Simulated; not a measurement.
# Cs2O6N2, PBE0: a self-consistent calculation at fixed positions

Program: an electronic-structure code (development build), plane waves with its own PAW datasets. The cell is a known structure type with other elements put in, at an estimated volume. It was generated, and needn't be a real material.

## Input

Lengths are in Å, energies in eV and positions fractional. Keys for the starting density, mixing and convergence are left out.

```yaml
crystal:
  lattice:
    - [5.620884, 0.0, 0.0]
    - [0.0, 5.138839, 0.0]
    - [0.0, 0.0, 4.758956]
  atoms:
    - { symbol: Cs, position: [0.0, 0.5, 0.6] }
    - { symbol: Cs, position: [0.5, 0.0, 0.4] }
    - { symbol: O, position: [0.0, 0.0, 0.26] }
    - { symbol: O, position: [0.5, 0.5, 0.74] }
    - { symbol: O, position: [0.19, 0.0, 0.87] }
    - { symbol: O, position: [0.81, 0.0, 0.87] }
    - { symbol: O, position: [0.69, 0.5, 0.13] }
    - { symbol: O, position: [0.31, 0.5, 0.13] }
    - { symbol: "N", position: [0.0, 0.0, 0.0] }
    - { symbol: "N", position: [0.5, 0.5, 0.0] }
kpoints:
  mp_grid: { grid: [2, 2, 2], shift: [0, 0, 0] }
magnetization:
  spin_polarized: false
scf:
  occupations: { method: fermi_dirac }
hamiltonian:
  pseudopotentials: { kind: paw }
  xc: pbe0
basis:
  ecutwfc: 420
```

## Result

The hybrid ran on the mesh above. Its free energy and density were then corrected to a 3×4×4 mesh, by adding the change that a PBE run showed between the two meshes.

- Free energy: -15514.3713 eV per cell, -1551.4371 eV per atom (its zero depends on the PAW datasets)
- Valence electrons: 64
- k-points at the start of the run: 8
- Spin: not polarised

Electrons near each atom are the smooth valence density's integral over a sphere (radii in Å: Cs 1.40, O 0.95, N 1.02). The spheres may overlap, only waves up to 11 Å⁻¹ are summed, and the values aren't ionic charges.

| Atom | Electrons |
|---|---|
| Cs 1 | 6.76 |
| Cs 2 | 6.76 |
| O 3 | 6.07 |
| O 4 | 6.07 |
| O 5 | 6.07 |
| O 6 | 6.07 |
| O 7 | 6.07 |
| O 8 | 6.07 |
| N 9 | 6.95 |
| N 10 | 6.95 |

Long-wave Fourier components of the smooth valence density, as its integral over the cell times exp(-iG·r), in electrons:

| h k l | d, Å | Re | Im |
|---|---|---|---|
| 0 0 1 | 4.759 | 12.6 | 0.00 |
| 1 1 0 | 3.793 | 15.4 | 0.00 |
| 1 -1 0 | 3.793 | 15.4 | 0.00 |
| 1 0 1 | 3.632 | 0.00 | 0.40 |
| 1 0 -1 | 3.632 | 0.00 | -0.40 |
| 0 1 1 | 3.492 | 0.00 | -0.23 |
| 0 1 -1 | 3.492 | 0.00 | 0.23 |
| 1 1 1 | 2.966 | 14.2 | 0.00 |
| 1 1 -1 | 2.966 | 14.2 | 0.00 |
| 1 -1 1 | 2.966 | 14.2 | 0.00 |
| 1 -1 -1 | 2.966 | 14.2 | 0.00 |
| 2 0 0 | 2.810 | 6.40 | 0.00 |
| 0 2 0 | 2.569 | 33.0 | 0.00 |
| 2 0 1 | 2.420 | -6.18 | 0.00 |

This state isn't known to be the ground state.
